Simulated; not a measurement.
# Te4ZrC2, a composed functional: a self-consistent calculation at fixed positions

Program: an electronic-structure code (development build), plane waves with its own PAW datasets. The cell is a known structure type with other elements put in, at an estimated volume, with no exact symmetry. It was generated, and needn't be a real material.

## Input

Lengths are in Å, energies in eV and positions fractional. Keys for the starting density, mixing and convergence are left out.

```yaml
crystal:
  lattice:
    - [0.09205247, 5.9950825, -0.07643538]
    - [5.98216586, 0.09205247, -0.09291331]
    - [3.13147452, 3.12119786, -6.13069914]
  atoms:
    - { symbol: Te, position: [0.403268, 0.381454, 0.735058] }
    - { symbol: Te, position: [0.605418, 0.113271, 0.25935] }
    - { symbol: Te, position: [0.882702, 0.878004, 0.773387] }
    - { symbol: Te, position: [0.138871, 0.642174, 0.230128] }
    - { symbol: Zr, position: [0.973963, 0.979172, 0.031764] }
    - { symbol: C, position: [0.771, 0.254909, 0.485201] }
    - { symbol: C, position: [0.512881, 0.535241, 0.982849] }
kpoints:
  mp_grid: { grid: [4, 4, 3], shift: [0.0, 0.5, 0.5] }
magnetization:
  spin_polarized: false
scf:
  occupations: { method: fermi_dirac }
  lower_state_search: "off"
hamiltonian:
  pseudopotentials: { kind: paw }
  xc: { exchange: { b88: 0.33, rpw86: 0.67 }, correlation: pbesol }
basis:
  ecutwfc: 420
```

## Result

- Free energy: -32848.2711 eV per cell, -4692.6102 eV per atom (its zero depends on the PAW datasets)
- Energy extrapolated to zero smearing: -32848.2486 eV per cell
- Valence electrons: 84
- k-points at the start of the run: 24
- Spin: not polarised

Electrons near each atom are the smooth valence density's integral over a sphere (radii in Å: Te 1.40, Zr 1.40, C 1.06). The spheres may overlap, only waves up to 11 Å⁻¹ are summed, and the values aren't ionic charges.

| Atom | Electrons |
|---|---|
| Te 1 | 13.98 |
| Te 2 | 14.12 |
| Te 3 | 14.12 |
| Te 4 | 14.21 |
| Zr 5 | 10.51 |
| C 6 | 3.11 |
| C 7 | 3.15 |

Long-wave Fourier components of the smooth valence density, as its integral over the cell times exp(-iG·r), in electrons:

| h k l | d, Å | Re | Im |
|---|---|---|---|
| 0 0 1 | 6.042 | 11.2 | -1.96 |
| 0 1 1 | 5.425 | 7.93 | 4.94 |
| 1 0 1 | 5.422 | 6.80 | -2.57 |
| 1 0 0 | 5.316 | 3.29 | 4.36 |
| 0 1 0 | 5.294 | 7.39 | 0.52 |
| 1 1 1 | 4.297 | 8.34 | 5.28 |
| 1 -1 0 | 4.170 | 7.82 | -1.85 |
| 1 1 2 | 3.570 | 9.62 | -43.0 |
| 1 -1 -1 | 3.438 | 10.6 | -40.2 |
| 1 1 0 | 3.438 | 14.5 | 42.1 |
| 1 -1 1 | 3.425 | 12.6 | 40.8 |
| 0 1 2 | 3.389 | 2.74 | 0.86 |
| 1 0 2 | 3.382 | 0.83 | 2.19 |
| 1 0 -1 | 3.305 | 8.88 | 0.11 |

This state isn't known to be the ground state.
